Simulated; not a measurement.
# Ba2Hg, LDA: a self-consistent calculation at fixed positions

Program: an electronic-structure code (development build), plane waves with its own PAW datasets. The cell is disordered. It was generated, and needn't be a real material.

## Input

Lengths are in Å, energies in eV and positions fractional. Keys for the starting density, mixing and convergence are left out.

```yaml
crystal:
  lattice:
    - [4.913604, 1.235701, 0.990381]
    - [0.301142, 6.27843, 0.208071]
    - [-0.700701, 0.339511, 4.635684]
  atoms:
    - { symbol: Ba, position: [0.669908, 0.919171, 0.924649] }
    - { symbol: Ba, position: [0.022837, 0.35681, 0.580316] }
    - { symbol: Hg, position: [0.185108, 0.828688, 0.399129] }
kpoints:
  mp_grid: { grid: [4, 3, 4], shift: [0.5, 0.0, 0.0] }
magnetization:
  spin_polarized: false
scf:
  occupations: { method: gaussian, width: 0.014 }
  lower_state_search: "off"
hamiltonian:
  pseudopotentials: { kind: paw }
  xc: lda
basis:
  ecutwfc: 420
```

## Result

- Free energy: -25082.0593 eV per cell, -8360.6864 eV per atom (its zero depends on the PAW datasets)
- Energy extrapolated to zero smearing: -25082.0591 eV per cell
- Valence electrons: 40
- k-points at the start of the run: 24
- Spin: not polarised

Electrons near each atom are the smooth valence density's integral over a sphere (radii in Å: Ba 1.40, Hg 1.40). The spheres may overlap, only waves up to 11 Å⁻¹ are summed, and the values aren't ionic charges.

| Atom | Electrons |
|---|---|
| Ba 1 | 7.35 |
| Ba 2 | 7.34 |
| Hg 3 | 18.59 |

Long-wave Fourier components of the smooth valence density, as its integral over the cell times exp(-iG·r), in electrons:

| h k l | d, Å | Re | Im |
|---|---|---|---|
| 0 1 0 | 5.997 | 10.2 | 13.5 |
| 1 0 0 | 4.936 | 9.79 | -10.7 |
| 0 0 1 | 4.675 | -13.0 | -4.08 |
| 1 1 0 | 4.495 | 6.94 | -2.26 |
| 0 1 1 | 3.844 | 9.24 | -8.75 |
| 0 1 -1 | 3.548 | -7.56 | -1.56 |
| 1 0 1 | 3.460 | -18.9 | 11.9 |
| 1 1 1 | 3.409 | -11.8 | -5.72 |
| 1 -1 0 | 3.367 | -10.4 | -3.05 |
| 1 0 -1 | 3.331 | -0.94 | 15.7 |
| 1 1 -1 | 3.094 | -10.3 | 14.9 |
| 0 2 0 | 2.998 | -5.73 | 16.6 |
| 1 2 0 | 2.967 | 3.03 | 13.7 |
| 1 -1 -1 | 2.759 | 15.0 | 4.22 |

This state isn't known to be the ground state.
